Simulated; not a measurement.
# O6Tl6F2C2, LDA: a self-consistent calculation at fixed positions

Program: an electronic-structure code (development build), plane waves with its own PAW datasets. The cell is a slab in vacuum. It was generated, and needn't be a real material.

## Input

Lengths are in Å, energies in eV and positions fractional. Keys for the starting density, mixing and convergence are left out.

```yaml
crystal:
  lattice:
    - [5.905189, 0.0, 0.0]
    - [-0.076617, -7.338938, 0.0]
    - [0.0, 0.0, 22.7645492]
  atoms:
    - { symbol: O, position: [0.251844, 0.062845, 0.51256274] }
    - { symbol: O, position: [0.757908, 0.411853, 0.51350422] }
    - { symbol: O, position: [0.247921, 0.083621, 0.42327659] }
    - { symbol: O, position: [0.722445, 0.398413, 0.60338251] }
    - { symbol: O, position: [0.252634, 0.812561, 0.45301615] }
    - { symbol: O, position: [0.747739, 0.646188, 0.56644153] }
    - { symbol: Tl, position: [0.231165, 0.279891, 0.62661242] }
    - { symbol: Tl, position: [0.764168, 0.191681, 0.39763086] }
    - { symbol: Tl, position: [0.2339, 0.774647, 0.58158909] }
    - { symbol: Tl, position: [0.751934, 0.7022, 0.44521441] }
    - { symbol: F, position: [0.996767, 0.474227, 0.37338758] }
    - { symbol: F, position: [0.491844, 0.469181, 0.37578574] }
    - { symbol: C, position: [0.239584, 0.977082, 0.46390718] }
    - { symbol: C, position: [0.744475, 0.482937, 0.56131731] }
    - { symbol: Tl, position: [0.249646, 0.399419, 0.4707687] }
    - { symbol: Tl, position: [0.745065, 0.073125, 0.55508197] }
kpoints:
  mp_grid: { grid: [3, 3, 1], shift: [0.5, 0.0, 0.0] }
magnetization:
  spin_polarized: false
scf:
  occupations: { method: gaussian, width: 0.0822 }
  lower_state_search: "off"
hamiltonian:
  pseudopotentials: { kind: paw }
  xc: lda
efield:
  axis: 3
  dipole_correction: true
  amplitude: -0.252
basis:
  ecutwfc: 420
```

## Result

- Free energy: -72276.0487 eV per cell, -4517.2530 eV per atom (its zero depends on the PAW datasets)
- Energy extrapolated to zero smearing: -72276.0484 eV per cell
- Valence electrons: 136
- k-points at the start of the run: 5
- Spin: not polarised

Electrons near each atom are the smooth valence density's integral over a sphere (radii in Å: O 0.95, Tl 1.40, F 0.96, C 1.06). The spheres may overlap, only waves up to 11 Å⁻¹ are summed, and the values aren't ionic charges.

| Atom | Electrons |
|---|---|
| O 1 | 5.90 |
| O 2 | 6.03 |
| O 3 | 5.98 |
| O 4 | 6.14 |
| O 5 | 5.92 |
| O 6 | 6.03 |
| Tl 7 | 11.08 |
| Tl 8 | 11.09 |
| Tl 9 | 11.12 |
| Tl 10 | 11.11 |
| F 11 | 6.54 |
| F 12 | 6.54 |
| C 13 | 6.57 |
| C 14 | 7.35 |
| Tl 15 | 11.10 |
| Tl 16 | 11.13 |

Long-wave Fourier components of the smooth valence density, as its integral over the cell times exp(-iG·r), in electrons:

| h k l | d, Å | Re | Im |
|---|---|---|---|
| 0 0 1 | 22.765 | -118 | -1.49 |
| 0 0 2 | 11.382 | 71.4 | 2.43 |
| 0 0 3 | 7.588 | -19.1 | -2.33 |
| 0 1 0 | 7.339 | -12.9 | -15.2 |
| 0 1 1 | 6.985 | 8.37 | 13.7 |
| 0 1 -1 | 6.985 | 9.05 | 6.66 |
| 0 1 2 | 6.168 | 2.50 | -3.29 |
| 0 1 -2 | 6.168 | -0.42 | 5.66 |
| 1 0 0 | 5.905 | 2.32 | -0.15 |
| 1 0 1 | 5.716 | 2.98 | -0.46 |
| 1 0 -1 | 5.716 | -6.47 | -0.29 |
| 0 0 4 | 5.691 | -18.4 | 1.23 |
| 0 1 3 | 5.275 | -12.5 | -8.67 |
| 0 1 -3 | 5.275 | -6.88 | -13.2 |

This state isn't known to be the ground state.
